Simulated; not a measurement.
# Y2Cl2Mo2O8, PBE: a self-consistent calculation at fixed positions

Program: an electronic-structure code (development build), plane waves with its own PAW datasets. The cell is a slab in vacuum. It was generated, and needn't be a real material.

## Input

Lengths are in Å, energies in eV and positions fractional. Keys for the starting density, mixing and convergence are left out.

```yaml
crystal:
  lattice:
    - [6.961528, 0.0, 0.0]
    - [1.410067, 6.320668, 0.0]
    - [0.0, 0.0, 23.16384754]
  atoms:
    - { symbol: "Y", position: [0.89503, 0.233911, 0.38338686] }
    - { symbol: "Y", position: [0.201981, 0.956305, 0.52813725] }
    - { symbol: Cl, position: [0.37665, 0.24882, 0.58693152] }
    - { symbol: Cl, position: [0.898584, 0.228856, 0.58316865] }
    - { symbol: Mo, position: [0.300358, 0.422219, 0.41992515] }
    - { symbol: Mo, position: [0.812449, 0.774522, 0.48778224] }
    - { symbol: O, position: [0.544761, 0.346888, 0.40269287] }
    - { symbol: O, position: [0.551489, 0.856956, 0.50939007] }
    - { symbol: O, position: [0.83935, 0.539446, 0.44521411] }
    - { symbol: O, position: [0.258493, 0.651894, 0.46826208] }
    - { symbol: O, position: [0.952037, 0.7222, 0.55616774] }
    - { symbol: O, position: [0.204307, 0.199322, 0.45137637] }
    - { symbol: O, position: [0.301967, 0.77419, 0.61661314] }
    - { symbol: O, position: [0.900324, 0.984044, 0.45825395] }
kpoints:
  mp_grid: { grid: [3, 3, 1], shift: [0.5, 0.0, 0.0] }
magnetization:
  spin_polarized: false
scf:
  occupations: { method: fermi_dirac }
hamiltonian:
  pseudopotentials: { kind: paw }
  xc: pbe
basis:
  ecutwfc: 420
efield:
  axis: 3
  dipole_correction: true
```

## Result

- Free energy: -24308.5322 eV per cell, -1736.3237 eV per atom (its zero depends on the PAW datasets)
- Energy extrapolated to zero smearing: -24308.3092 eV per cell
- Valence electrons: 112
- k-points at the start of the run: 5
- Spin: not polarised

Electrons near each atom are the smooth valence density's integral over a sphere (radii in Å: Y 1.40, Cl 1.28, Mo 1.40, O 0.95). The spheres may overlap, only waves up to 11 Å⁻¹ are summed, and the values aren't ionic charges.

| Atom | Electrons |
|---|---|
| Y 1 | 8.62 |
| Y 2 | 8.73 |
| Cl 3 | 5.98 |
| Cl 4 | 6.05 |
| Mo 5 | 13.58 |
| Mo 6 | 14.03 |
| O 7 | 5.76 |
| O 8 | 5.62 |
| O 9 | 5.71 |
| O 10 | 5.63 |
| O 11 | 5.53 |
| O 12 | 5.64 |
| O 13 | 5.20 |
| O 14 | 5.79 |

Long-wave Fourier components of the smooth valence density, as its integral over the cell times exp(-iG·r), in electrons:

| h k l | d, Å | Re | Im |
|---|---|---|---|
| 0 0 1 | 23.164 | -100 | -9.23 |
| 0 0 2 | 11.582 | 70.3 | 15.4 |
| 0 0 3 | 7.721 | -34.1 | -17.2 |
| 1 0 0 | 6.795 | 12.8 | -7.60 |
| 1 0 1 | 6.520 | -7.77 | 4.48 |
| 1 0 -1 | 6.520 | -16.1 | 7.86 |
| 0 1 0 | 6.321 | 0.06 | -0.04 |
| 0 1 1 | 6.098 | -11.9 | 5.52 |
| 0 1 -1 | 6.098 | 8.97 | -12.7 |
| 1 0 2 | 5.861 | 4.39 | -0.56 |
| 1 0 -2 | 5.861 | 15.5 | -4.27 |
| 0 0 4 | 5.791 | 4.24 | 15.6 |
| 0 1 2 | 5.548 | 20.8 | -2.84 |
| 0 1 -2 | 5.548 | -10.3 | 28.1 |

This state isn't known to be the ground state.
